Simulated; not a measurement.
# AsBO4, a composed functional: a self-consistent calculation at fixed positions

Program: an electronic-structure code (development build), plane waves with its own PAW datasets. The cell is strained, with displaced atoms. It was generated, and needn't be a real material.

## Input

Lengths are in Å, energies in eV and positions fractional. Keys for the starting density, mixing and convergence are left out.

```yaml
crystal:
  lattice:
    - [0.000303, 4.42098, -1.0e-05]
    - [4.421335, 0.000303, -0.000291]
    - [2.211041, 2.210649, -3.369105]
  atoms:
    - { symbol: As, position: [0.006724, 0.993385, 0.998351] }
    - { symbol: B, position: [0.73044, 0.249319, 0.530455] }
    - { symbol: O, position: [0.411188, 0.295243, 0.728307] }
    - { symbol: O, position: [0.707259, 0.147834, 0.223211] }
    - { symbol: O, position: [0.880945, 0.978263, 0.73042] }
    - { symbol: O, position: [0.998237, 0.593502, 0.293954] }
kpoints:
  mp_grid: { grid: [5, 5, 5], shift: [0.0, 0.0, 0.5] }
magnetization:
  spin_polarized: false
scf:
  occupations: { method: fermi_dirac }
  lower_state_search: "off"
hamiltonian:
  pseudopotentials: { kind: paw }
  xc: { exchange: { rpw86: 0.22, pbe: 0.78 }, correlation: pbe }
basis:
  ecutwfc: 420
```

## Result

- Free energy: -7293.3345 eV per cell, -1215.5558 eV per atom (its zero depends on the PAW datasets)
- Energy extrapolated to zero smearing: -7293.3345 eV per cell
- Valence electrons: 42
- k-points at the start of the run: 63
- Spin: not polarised

Electrons near each atom are the smooth valence density's integral over a sphere (radii in Å: As 1.40, B 1.15, O 0.95). The spheres may overlap, only waves up to 11 Å⁻¹ are summed, and the values aren't ionic charges.

| Atom | Electrons |
|---|---|
| As 1 | 17.72 |
| B 2 | 4.97 |
| O 3 | 6.05 |
| O 4 | 5.88 |
| O 5 | 6.01 |
| O 6 | 6.04 |

Long-wave Fourier components of the smooth valence density, as its integral over the cell times exp(-iG·r), in electrons:

| h k l | d, Å | Re | Im |
|---|---|---|---|
| 0 1 1 | 3.697 | 15.1 | 5.67 |
| 1 0 1 | 3.696 | 13.3 | -5.08 |
| 1 0 0 | 3.696 | 13.8 | 6.66 |
| 0 1 0 | 3.696 | 13.2 | -6.35 |
| 0 0 1 | 3.369 | 7.41 | 0.49 |
| 1 1 1 | 3.126 | 8.24 | 1.67 |
| 1 -1 0 | 3.126 | 7.91 | -2.30 |
| 1 1 2 | 2.292 | 9.54 | -13.1 |
| 1 -1 -1 | 2.292 | 8.50 | -11.5 |
| 1 1 0 | 2.292 | 9.21 | 11.2 |
| 1 -1 1 | 2.291 | 7.96 | 12.1 |
| 0 2 1 | 2.211 | -1.15 | 0.61 |
| 2 0 1 | 2.211 | -1.39 | -0.30 |
| 0 1 2 | 2.002 | 2.91 | 0.91 |

This state isn't known to be the ground state.
